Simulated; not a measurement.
# TbPb3, PBE: a self-consistent calculation at fixed positions

Program: an electronic-structure code (development build), plane waves with its own PAW datasets. The cell is a known structure type with other elements put in, then strained and with its atoms displaced. It was generated, and needn't be a real material.

## Input

Lengths are in Å, energies in eV and positions fractional. Keys for the starting density, mixing and convergence are left out.

```yaml
crystal:
  lattice:
    - [4.727122, 0.04156, -0.103636]
    - [0.04156, 4.730202, -0.112558]
    - [-0.103636, -0.112558, 4.872714]
  atoms:
    - { symbol: Tb, position: [0.00184, 0.991823, 0.007783] }
    - { symbol: Pb, position: [0.986516, 0.486332, 0.494908] }
    - { symbol: Pb, position: [0.511061, 0.007782, 0.507668] }
    - { symbol: Pb, position: [0.513406, 0.520181, 0.985105] }
kpoints:
  mp_grid: { grid: [4, 4, 4], shift: [0.5, 0.0, 0.5] }
magnetization:
  spin_polarized: false
scf:
  occupations: { method: fermi_dirac }
  lower_state_search: "off"
hamiltonian:
  pseudopotentials: { kind: paw }
  xc: pbe
basis:
  ecutwfc: 420
```

## Result

- Free energy: -45659.3497 eV per cell, -11414.8374 eV per atom (its zero depends on the PAW datasets)
- Energy extrapolated to zero smearing: -45658.9323 eV per cell
- Valence electrons: 61
- k-points at the start of the run: 32
- Spin: not polarised

Electrons near each atom are the smooth valence density's integral over a sphere (radii in Å: Tb 1.40, Pb 1.40). The spheres may overlap, only waves up to 11 Å⁻¹ are summed, and the values aren't ionic charges.

| Atom | Electrons |
|---|---|
| Tb 1 | 16.89 |
| Pb 2 | 12.09 |
| Pb 3 | 12.10 |
| Pb 4 | 12.10 |

Long-wave Fourier components of the smooth valence density, as its integral over the cell times exp(-iG·r), in electrons:

| h k l | d, Å | Re | Im |
|---|---|---|---|
| 0 0 1 | 4.865 | 4.50 | 0.43 |
| 0 1 0 | 4.726 | 4.62 | 0.69 |
| 1 0 0 | 4.723 | 4.54 | 2.34 |
| 0 1 -1 | 3.471 | 4.39 | 3.64 |
| 1 0 -1 | 3.463 | 4.40 | 1.37 |
| 1 1 0 | 3.368 | 4.19 | -1.66 |
| 1 0 1 | 3.319 | 4.15 | -2.75 |
| 1 -1 0 | 3.314 | 4.15 | -0.25 |
| 0 1 1 | 3.314 | 4.15 | 2.08 |
| 1 1 -1 | 2.855 | 32.0 | -0.64 |
| 1 -1 1 | 2.743 | 30.9 | -0.55 |
| 1 -1 -1 | 2.736 | 31.0 | -0.53 |
| 1 1 1 | 2.691 | 30.1 | -0.63 |
| 0 0 2 | 2.433 | 26.9 | -0.04 |

This state isn't known to be the ground state.
